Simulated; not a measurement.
# I4Be2Sn2, r2SCAN: a self-consistent calculation at fixed positions

Program: an electronic-structure code (development build), plane waves with its own PAW datasets. The cell is a known structure type with other elements put in, at an estimated volume. It was generated, and needn't be a real material.

## Input

Lengths are in Å, energies in eV and positions fractional. Keys for the starting density, mixing and convergence are left out.

```yaml
crystal:
  lattice:
    - [3.721679, 0.0, 0.0]
    - [-1.86084, 3.22307, 0.0]
    - [0.0, 0.0, 19.448124]
  atoms:
    - { symbol: I, position: [0.0, 0.0, 0.16] }
    - { symbol: I, position: [0.0, 0.0, 0.66] }
    - { symbol: I, position: [0.0, 0.0, 0.34] }
    - { symbol: I, position: [0.0, 0.0, 0.84] }
    - { symbol: Be, position: [0.3333, 0.6667, 0.25] }
    - { symbol: Be, position: [0.6666, 0.3333, 0.75] }
    - { symbol: Sn, position: [0.0, 0.0, 0.0] }
    - { symbol: Sn, position: [0.0, 0.0, 0.5] }
kpoints:
  mp_grid: { grid: [6, 6, 1], shift: [0.0, 0.0, 0.0] }
magnetization:
  spin_polarized: false
scf:
  occupations: { method: fermi_dirac, width: 0.0384 }
  lower_state_search: "off"
hamiltonian:
  pseudopotentials: { kind: paw }
  xc: r2scan
basis:
  ecutwfc: 500
```

## Result

- Free energy: -42374.0170 eV per cell, -5296.7521 eV per atom (its zero depends on the PAW datasets)
- Energy extrapolated to zero smearing: -42374.0048 eV per cell
- Valence electrons: 100
- k-points at the start of the run: 13
- Spin: not polarised

Electrons near each atom are the smooth valence density's integral over a sphere (radii in Å: I 1.40, Be 1.31, Sn 1.40). The spheres may overlap, only waves up to 11 Å⁻¹ are summed, and the values aren't ionic charges.

| Atom | Electrons |
|---|---|
| I 1 | 15.14 |
| I 2 | 15.14 |
| I 3 | 15.14 |
| I 4 | 15.14 |
| Be 5 | 1.33 |
| Be 6 | 1.33 |
| Sn 7 | 12.00 |
| Sn 8 | 12.00 |

Long-wave Fourier components of the smooth valence density, as its integral over the cell times exp(-iG·r), in electrons:

| h k l | d, Å | Re | Im |
|---|---|---|---|
| 0 0 2 | 9.724 | -4.46 | 0.00 |
| 0 0 4 | 4.862 | -10.5 | 0.00 |
| 0 0 6 | 3.241 | 58.3 | 0.00 |
| 0 1 0 | 3.223 | 59.5 | 0.00 |
| 1 0 0 | 3.223 | 59.5 | 0.00 |
| 1 -1 0 | 3.223 | 59.5 | 0.00 |
| 0 1 1 | 3.180 | 0.88 | 0.00 |
| 0 1 -1 | 3.180 | -0.88 | 0.00 |
| 1 0 1 | 3.180 | -0.88 | 0.00 |
| 1 0 -1 | 3.180 | 0.88 | 0.00 |
| 1 -1 1 | 3.180 | 0.88 | 0.00 |
| 1 -1 -1 | 3.180 | -0.88 | 0.00 |
| 0 1 2 | 3.059 | -0.73 | 0.00 |
| 0 1 -2 | 3.059 | -0.73 | 0.00 |

This state isn't known to be the ground state.
